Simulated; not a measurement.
# K2Ag6Se4, a composed functional: a self-consistent calculation at fixed positions

Program: an electronic-structure code (development build), plane waves with its own PAW datasets. The cell is a slab in vacuum. It was generated, and needn't be a real material.

## Input

Lengths are in Å, energies in eV and positions fractional. Keys for the starting density, mixing and convergence are left out.

```yaml
crystal:
  lattice:
    - [8.509973, 0.0, 0.0]
    - [3.246685, 8.309263, 0.0]
    - [0.0, 0.0, 12.412312]
  atoms:
    - { symbol: K, position: [0.12937, 0.986797, 0.301107] }
    - { symbol: K, position: [0.616646, 0.063631, 0.227541] }
    - { symbol: Ag, position: [0.12142, 0.383135, 0.110228] }
    - { symbol: Ag, position: [0.834, 0.6216, 0.050448] }
    - { symbol: Se, position: [0.013568, 0.7791, 0.09877] }
    - { symbol: Se, position: [0.915181, 0.232903, 0.092163] }
    - { symbol: Ag, position: [0.999311, 0.624117, 0.265121] }
    - { symbol: Ag, position: [0.763137, 0.413123, 0.247266] }
    - { symbol: Se, position: [0.231765, 0.34804, 0.29945] }
    - { symbol: Se, position: [0.521813, 0.705512, 0.18848] }
    - { symbol: Ag, position: [0.30319, 0.597943, 0.144971] }
    - { symbol: Ag, position: [0.594224, 0.465768, 0.004278] }
kpoints:
  mp_grid: { grid: [3, 2, 1], shift: [0.5, 0.0, 0.0] }
magnetization:
  spin_polarized: false
scf:
  occupations: { method: fermi_dirac }
  lower_state_search: "off"
hamiltonian:
  pseudopotentials: { kind: paw }
  xc: { exchange: r2scan, correlation: pbe }
basis:
  ecutwfc: 500
```

## Result

- Free energy: -70616.6674 eV per cell, -5884.7223 eV per atom (its zero depends on the PAW datasets)
- Energy extrapolated to zero smearing: -70616.6602 eV per cell
- Valence electrons: 196
- k-points at the start of the run: 4
- Spin: not polarised

Electrons near each atom are the smooth valence density's integral over a sphere (radii in Å: K 1.40, Ag 1.40, Se 1.40). The spheres may overlap, only waves up to 11 Å⁻¹ are summed, and the values aren't ionic charges.

| Atom | Electrons |
|---|---|
| K 1 | 7.79 |
| K 2 | 7.79 |
| Ag 3 | 18.12 |
| Ag 4 | 18.00 |
| Se 5 | 15.14 |
| Se 6 | 14.97 |
| Ag 7 | 18.09 |
| Ag 8 | 17.95 |
| Se 9 | 15.04 |
| Se 10 | 15.01 |
| Ag 11 | 18.14 |
| Ag 12 | 17.83 |

Long-wave Fourier components of the smooth valence density, as its integral over the cell times exp(-iG·r), in electrons:

| h k l | d, Å | Re | Im |
|---|---|---|---|
| 0 0 1 | 12.412 | 85.8 | -133 |
| 0 1 0 | 8.309 | -79.6 | 9.70 |
| 1 0 0 | 7.926 | 35.0 | 6.72 |
| 1 1 0 | 7.189 | -4.23 | -7.34 |
| 0 1 1 | 6.905 | -36.1 | 58.3 |
| 0 1 -1 | 6.905 | -50.1 | -34.8 |
| 1 0 1 | 6.680 | 5.47 | -9.30 |
| 1 0 -1 | 6.680 | 20.2 | 45.4 |
| 1 1 1 | 6.221 | 10.2 | 1.12 |
| 1 1 -1 | 6.221 | 9.93 | -19.4 |
| 0 0 2 | 6.206 | -29.2 | -68.4 |
| 0 1 2 | 4.972 | 17.5 | 26.4 |
| 0 1 -2 | 4.972 | -17.5 | -28.0 |
| 1 -1 0 | 4.912 | -2.20 | -2.41 |

This state isn't known to be the ground state.
